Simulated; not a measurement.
# SeCs2As6, a composed functional: a self-consistent calculation at fixed positions

Program: an electronic-structure code (development build), plane waves with its own PAW datasets. The cell is a known structure type with other elements put in, then strained and with its atoms displaced. It was generated, and needn't be a real material.

## Input

Lengths are in Å, energies in eV and positions fractional. Keys for the starting density, mixing and convergence are left out.

```yaml
crystal:
  lattice:
    - [-0.007243, 4.851242, 4.834472]
    - [4.861528, 0.001403, 4.825826]
    - [4.898651, 4.879718, -0.03572]
  atoms:
    - { symbol: Se, position: [0.006136, 0.993017, 0.995601] }
    - { symbol: Cs, position: [0.242078, 0.265722, 0.227945] }
    - { symbol: Cs, position: [0.751472, 0.755221, 0.739508] }
    - { symbol: As, position: [0.784639, 0.217552, 0.250008] }
    - { symbol: As, position: [0.225403, 0.754995, 0.24407] }
    - { symbol: As, position: [0.243223, 0.758193, 0.762033] }
    - { symbol: As, position: [0.761333, 0.250405, 0.769235] }
    - { symbol: As, position: [0.214274, 0.217334, 0.781] }
    - { symbol: As, position: [0.760206, 0.762828, 0.246508] }
kpoints:
  mp_grid: { grid: [3, 3, 3], shift: [0.5, 0.5, 0.0] }
magnetization:
  spin_polarized: false
scf:
  occupations: { method: fermi_dirac }
  lower_state_search: "off"
hamiltonian:
  pseudopotentials: { kind: paw }
  xc: { exchange: { rpw86: 0.27, pbe: 0.73 }, correlation: pbe }
basis:
  ecutwfc: 420
```

## Result

- Free energy: -46029.8065 eV per cell, -5114.4229 eV per atom (its zero depends on the PAW datasets)
- Energy extrapolated to zero smearing: -46029.6789 eV per cell
- Valence electrons: 124
- k-points at the start of the run: 14
- Spin: not polarised

Electrons near each atom are the smooth valence density's integral over a sphere (radii in Å: Se 1.40, Cs 1.40, As 1.40). The spheres may overlap, only waves up to 11 Å⁻¹ are summed, and the values aren't ionic charges.

| Atom | Electrons |
|---|---|
| Se 1 | 16.19 |
| Cs 2 | 6.76 |
| Cs 3 | 6.76 |
| As 4 | 13.90 |
| As 5 | 13.96 |
| As 6 | 13.95 |
| As 7 | 13.92 |
| As 8 | 14.19 |
| As 9 | 13.91 |

Long-wave Fourier components of the smooth valence density, as its integral over the cell times exp(-iG·r), in electrons:

| h k l | d, Å | Re | Im |
|---|---|---|---|
| 0 0 1 | 5.657 | 20.3 | 0.08 |
| 1 0 0 | 5.613 | 24.5 | -0.40 |
| 1 1 1 | 5.602 | 23.8 | 0.59 |
| 0 1 0 | 5.600 | 21.0 | 1.14 |
| 0 1 1 | 4.883 | 27.3 | -2.51 |
| 1 0 1 | 4.865 | 27.4 | -4.83 |
| 1 1 0 | 4.848 | 28.3 | -2.53 |
| 1 1 2 | 3.457 | -1.81 | 4.39 |
| 1 0 -1 | 3.456 | -1.30 | -2.04 |
| 0 1 -1 | 3.443 | -1.82 | -2.28 |
| 1 -1 0 | 3.436 | -1.41 | 2.23 |
| 1 2 1 | 3.425 | -1.31 | -2.93 |
| 2 1 1 | 3.424 | -0.64 | -5.76 |
| 0 1 2 | 2.956 | 10.7 | 0.57 |

This state isn't known to be the ground state.
